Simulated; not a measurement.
# Al9Ho5, PBE: a self-consistent calculation at fixed positions

Program: an electronic-structure code (development build), plane waves with its own PAW datasets. The cell is a known structure type with other elements put in, then strained and with its atoms displaced. It was generated, and needn't be a real material.

## Input

Lengths are in Å, energies in eV and positions fractional. Keys for the starting density, mixing and convergence are left out.

```yaml
crystal:
  lattice:
    - [5.668201, 0.062327, -0.139832]
    - [-2.780124, 4.92584, 0.080398]
    - [-3.099133, 1.64567, 11.840678]
  atoms:
    - { symbol: Al, position: [0.115867, 0.870677, 0.388276] }
    - { symbol: Al, position: [0.883209, 0.097708, 0.626843] }
    - { symbol: Al, position: [0.977854, 0.953003, 0.996157] }
    - { symbol: Al, position: [0.210982, 0.752056, 0.168124] }
    - { symbol: Al, position: [0.237551, 0.29665, 0.185761] }
    - { symbol: Al, position: [0.716616, 0.736841, 0.198768] }
    - { symbol: Al, position: [0.716364, 0.253561, 0.778519] }
    - { symbol: Al, position: [0.317472, 0.256508, 0.814382] }
    - { symbol: Al, position: [0.769135, 0.728247, 0.792933] }
    - { symbol: Ho, position: [0.353096, 0.716562, 0.934324] }
    - { symbol: Ho, position: [0.644913, 0.291566, 0.043268] }
    - { symbol: Ho, position: [0.509326, 0.486203, 0.517378] }
    - { symbol: Ho, position: [0.185009, 0.767107, 0.652181] }
    - { symbol: Ho, position: [0.81086, 0.263814, 0.363399] }
kpoints:
  mp_grid: { grid: [4, 4, 2], shift: [0.0, 0.0, 0.5] }
magnetization:
  spin_polarized: false
scf:
  occupations: { method: fermi_dirac }
  lower_state_search: "off"
hamiltonian:
  pseudopotentials: { kind: paw }
  xc: pbe
basis:
  ecutwfc: 420
```

## Result

- Free energy: -61426.8383 eV per cell, -4387.6313 eV per atom (its zero depends on the PAW datasets)
- Energy extrapolated to zero smearing: -61425.1170 eV per cell
- Valence electrons: 132
- k-points at the start of the run: 16
- Spin: not polarised

Electrons near each atom are the smooth valence density's integral over a sphere (radii in Å: Al 1.40, Ho 1.40). The spheres may overlap, only waves up to 11 Å⁻¹ are summed, and the values aren't ionic charges.

| Atom | Electrons |
|---|---|
| Al 1 | 1.90 |
| Al 2 | 2.05 |
| Al 3 | 2.05 |
| Al 4 | 2.08 |
| Al 5 | 1.99 |
| Al 6 | 2.02 |
| Al 7 | 2.12 |
| Al 8 | 2.16 |
| Al 9 | 2.16 |
| Ho 10 | 18.98 |
| Ho 11 | 18.97 |
| Ho 12 | 18.84 |
| Ho 13 | 18.95 |
| Ho 14 | 18.89 |

Long-wave Fourier components of the smooth valence density, as its integral over the cell times exp(-iG·r), in electrons:

| h k l | d, Å | Re | Im |
|---|---|---|---|
| 0 0 1 | 11.757 | -2.66 | 6.73 |
| 0 0 2 | 5.878 | 30.4 | -0.27 |
| 0 1 0 | 4.904 | -21.8 | -0.51 |
| 1 0 0 | 4.888 | -21.5 | 1.42 |
| 1 -1 -1 | 4.854 | -17.1 | 1.94 |
| 1 0 -1 | 4.829 | -40.6 | 0.98 |
| 0 1 1 | 4.777 | -24.6 | 3.71 |
| 1 -1 0 | 4.642 | -30.8 | -7.93 |
| 1 -1 -2 | 4.346 | 31.8 | 5.17 |
| 0 1 -1 | 4.311 | 41.1 | 1.51 |
| 1 0 1 | 4.253 | 17.9 | -5.19 |
| 1 0 -2 | 4.139 | -19.7 | 4.17 |
| 0 1 2 | 4.065 | -8.83 | -6.14 |
| 1 -1 1 | 3.927 | -13.1 | 2.64 |

This state isn't known to be the ground state.
